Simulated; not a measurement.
# Mo4S8Ga, r2SCAN: a self-consistent calculation at fixed positions

Program: an electronic-structure code (development build), plane waves with its own PAW datasets. The cell matches entry 1008242 of the Crystallography Open Database, at 1.006 times its volume per atom.

## Input

Lengths are in Å, energies in eV and positions fractional. Keys for the starting density, mixing and convergence are left out.

```yaml
crystal:
  lattice:
    - [0.0, 4.87926, 4.87926]
    - [4.87926, 0.0, 4.87926]
    - [4.87926, 4.87926, 0.0]
  atoms:
    - { symbol: Mo, position: [0.3974, 0.3974, 0.3974] }
    - { symbol: Mo, position: [0.8078, 0.3974, 0.3974] }
    - { symbol: Mo, position: [0.3974, 0.3974, 0.8078] }
    - { symbol: Mo, position: [0.3974, 0.8078, 0.3974] }
    - { symbol: S, position: [0.6343, 0.6343, 0.6343] }
    - { symbol: S, position: [0.0971, 0.6343, 0.6343] }
    - { symbol: S, position: [0.6343, 0.6343, 0.0971] }
    - { symbol: S, position: [0.6343, 0.0971, 0.6343] }
    - { symbol: S, position: [0.135, 0.135, 0.135] }
    - { symbol: S, position: [0.595, 0.135, 0.135] }
    - { symbol: S, position: [0.135, 0.135, 0.595] }
    - { symbol: S, position: [0.135, 0.595, 0.135] }
    - { symbol: Ga, position: [0.0, 0.0, 0.0] }
kpoints:
  mp_grid: { grid: [3, 3, 3], shift: [0.0, 0.0, 0.0] }
magnetization:
  spin_polarized: false
scf:
  occupations: { method: fermi_dirac, width: 0.0512 }
  lower_state_search: "off"
hamiltonian:
  pseudopotentials: { kind: paw }
  xc: r2scan
basis:
  ecutwfc: 500
```

## Result

- Free energy: -30919.1463 eV per cell, -2378.3959 eV per atom (its zero depends on the PAW datasets)
- Energy extrapolated to zero smearing: -30919.0975 eV per cell
- Valence electrons: 117
- k-points at the start of the run: 4
- Spin: not polarised

Electrons near each atom are the smooth valence density's integral over a sphere (radii in Å: Mo 1.40, S 1.32, Ga 1.40). The spheres may overlap, only waves up to 11 Å⁻¹ are summed, and the values aren't ionic charges.

| Atom | Electrons |
|---|---|
| Mo 1 | 12.88 |
| Mo 2 | 12.88 |
| Mo 3 | 12.88 |
| Mo 4 | 12.88 |
| S 5 | 5.58 |
| S 6 | 5.58 |
| S 7 | 5.58 |
| S 8 | 5.58 |
| S 9 | 5.47 |
| S 10 | 5.47 |
| S 11 | 5.47 |
| S 12 | 5.47 |
| Ga 13 | 12.31 |

Long-wave Fourier components of the smooth valence density, as its integral over the cell times exp(-iG·r), in electrons:

| h k l | d, Å | Re | Im |
|---|---|---|---|
| 0 0 1 | 5.634 | -12.4 | -10.1 |
| 0 1 0 | 5.634 | -12.4 | -10.1 |
| 1 0 0 | 5.634 | -12.4 | -10.1 |
| 1 1 1 | 5.634 | -12.4 | 10.1 |
| 0 1 1 | 4.879 | 19.0 | 0.00 |
| 1 0 1 | 4.879 | 19.0 | 0.00 |
| 1 1 0 | 4.879 | 19.0 | 0.00 |
| 0 1 -1 | 3.450 | 12.7 | 0.00 |
| 1 0 -1 | 3.450 | 12.7 | 0.00 |
| 1 1 2 | 3.450 | 12.7 | 0.00 |
| 1 2 1 | 3.450 | 12.7 | 0.00 |
| 1 -1 0 | 3.450 | 12.7 | 0.00 |
| 2 1 1 | 3.450 | 12.7 | 0.00 |
| 0 1 2 | 2.942 | 15.7 | -10.2 |

This state isn't known to be the ground state.
